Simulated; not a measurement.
# NAuCa3, r2SCAN with spin-orbit coupling: a self-consistent calculation at fixed positions

Program: an electronic-structure code (development build), plane waves with its own PAW datasets. The cell is strained, with displaced atoms. It was generated, and needn't be a real material.

## Input

Lengths are in Å, energies in eV and positions fractional. Keys for the starting density, mixing and convergence are left out.

```yaml
crystal:
  lattice:
    - [4.657145, 0.001114, -0.004697]
    - [0.001114, 4.666161, -0.041]
    - [-0.004697, -0.041, 4.63092]
  atoms:
    - { symbol: "N", position: [0.501746, 0.478132, 0.48392] }
    - { symbol: Au, position: [0.922128, 0.001462, 0.046842] }
    - { symbol: Ca, position: [0.994797, 0.515001, 0.508405] }
    - { symbol: Ca, position: [0.455975, 0.980314, 0.493555] }
    - { symbol: Ca, position: [0.505914, 0.489993, 0.961464] }
kpoints:
  mp_grid: { grid: [4, 4, 4], shift: [0.0, 0.0, 0.5] }
magnetization:
  noncollinear: true
  spin_orbit: true
scf:
  occupations: { method: fermi_dirac }
hamiltonian:
  pseudopotentials: { kind: paw_fr }
  xc: r2scan
basis:
  ecutwfc: 500
```

## Result

- Free energy: -18990.2244 eV per cell, -3798.0449 eV per atom (its zero depends on the PAW datasets)
- Energy extrapolated to zero smearing: -18990.1871 eV per cell
- Valence electrons: 54
- k-points at the start of the run: 32
- Spin: spinor wavefunctions, with every site's spin moment under 0.01 μB

Electrons near each atom are the smooth valence density's integral over a sphere (radii in Å: N 1.02, Au 1.40, Ca 1.40). The spheres may overlap, only waves up to 11 Å⁻¹ are summed, and the values aren't ionic charges.

| Atom | Electrons |
|---|---|
| N 1 | 4.91 |
| Au 2 | 17.88 |
| Ca 3 | 8.64 |
| Ca 4 | 8.64 |
| Ca 5 | 8.69 |

Long-wave Fourier components of the smooth valence density, as the integral over the cell of the density times exp(-iG·r), in electrons:

| h k l | d, Å | Re | Im |
|---|---|---|---|
| 0 1 0 | 4.666 | 3.46 | 0.38 |
| 1 0 0 | 4.657 | 1.86 | 5.86 |
| 0 0 1 | 4.630 | 2.55 | -3.10 |
| 0 1 -1 | 3.316 | 10.2 | 4.07 |
| 1 1 0 | 3.297 | 9.59 | 4.55 |
| 1 -1 0 | 3.295 | 9.10 | 3.21 |
| 1 0 -1 | 3.287 | 6.89 | 11.1 |
| 1 0 1 | 3.280 | 10.1 | 3.57 |
| 0 1 1 | 3.258 | 10.1 | -6.50 |
| 1 1 -1 | 2.703 | 19.2 | 7.94 |
| 1 -1 1 | 2.699 | 22.3 | 4.37 |
| 1 -1 -1 | 2.671 | 19.0 | 7.96 |
| 1 1 1 | 2.668 | 21.6 | 4.15 |
| 0 2 0 | 2.333 | 24.5 | 1.37 |

This state isn't known to be the ground state.
